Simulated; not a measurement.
# Ru4Se4, r2SCAN: a self-consistent calculation at fixed positions

Program: an electronic-structure code (development build), plane waves with its own PAW datasets. The cell is a known structure type with other elements put in, at an estimated volume. It was generated, and needn't be a real material.

## Input

Lengths are in Å, energies in eV and positions fractional. Keys for the starting density, mixing and convergence are left out.

```yaml
crystal:
  lattice:
    - [4.2344589, 0.0, 0.0]
    - [0.0, 3.69306717, 0.0]
    - [0.0, 0.0, 10.43146333]
  atoms:
    - { symbol: Ru, position: [0.106, 0.25, 0.879] }
    - { symbol: Ru, position: [0.394, 0.25, 0.379] }
    - { symbol: Ru, position: [0.606, 0.75, 0.621] }
    - { symbol: Ru, position: [0.894, 0.75, 0.121] }
    - { symbol: Se, position: [0.503, 0.25, 0.148] }
    - { symbol: Se, position: [0.997, 0.25, 0.648] }
    - { symbol: Se, position: [0.003, 0.75, 0.352] }
    - { symbol: Se, position: [0.497, 0.75, 0.852] }
kpoints:
  mp_grid: { grid: [4, 5, 2], shift: [0.5, 0.0, 0.5] }
magnetization:
  spin_polarized: false
scf:
  occupations: { method: fermi_dirac }
  lower_state_search: "off"
hamiltonian:
  pseudopotentials: { kind: paw }
  xc: r2scan
basis:
  ecutwfc: 500
```

## Result

- Free energy: -45472.2397 eV per cell, -5684.0300 eV per atom (its zero depends on the PAW datasets)
- Energy extrapolated to zero smearing: -45472.1709 eV per cell
- Valence electrons: 128
- k-points at the start of the run: 6
- Spin: not polarised

Electrons near each atom are the smooth valence density's integral over a sphere (radii in Å: Ru 1.40, Se 1.40). The spheres may overlap, only waves up to 11 Å⁻¹ are summed, and the values aren't ionic charges.

| Atom | Electrons |
|---|---|
| Ru 1 | 14.97 |
| Ru 2 | 14.97 |
| Ru 3 | 14.97 |
| Ru 4 | 14.97 |
| Se 5 | 15.11 |
| Se 6 | 15.11 |
| Se 7 | 15.11 |
| Se 8 | 15.11 |

Long-wave Fourier components of the smooth valence density, as its integral over the cell times exp(-iG·r), in electrons:

| h k l | d, Å | Re | Im |
|---|---|---|---|
| 0 0 2 | 5.216 | -13.2 | 0.00 |
| 1 0 1 | 3.924 | -3.35 | 0.00 |
| 1 0 -1 | 3.924 | -3.35 | 0.00 |
| 1 0 2 | 3.287 | 26.9 | 0.00 |
| 1 0 -2 | 3.287 | -26.9 | 0.00 |
| 0 1 2 | 3.014 | -2.87 | 0.00 |
| 0 1 -2 | 3.014 | 2.87 | 0.00 |
| 1 1 0 | 2.783 | -21.6 | 0.00 |
| 1 -1 0 | 2.783 | 21.6 | 0.00 |
| 1 1 1 | 2.689 | 51.0 | 0.00 |
| 1 1 -1 | 2.689 | -51.0 | 0.00 |
| 1 -1 1 | 2.689 | -51.0 | 0.00 |
| 1 -1 -1 | 2.689 | 51.0 | 0.00 |
| 1 0 3 | 2.687 | 19.9 | 0.00 |

This state isn't known to be the ground state.
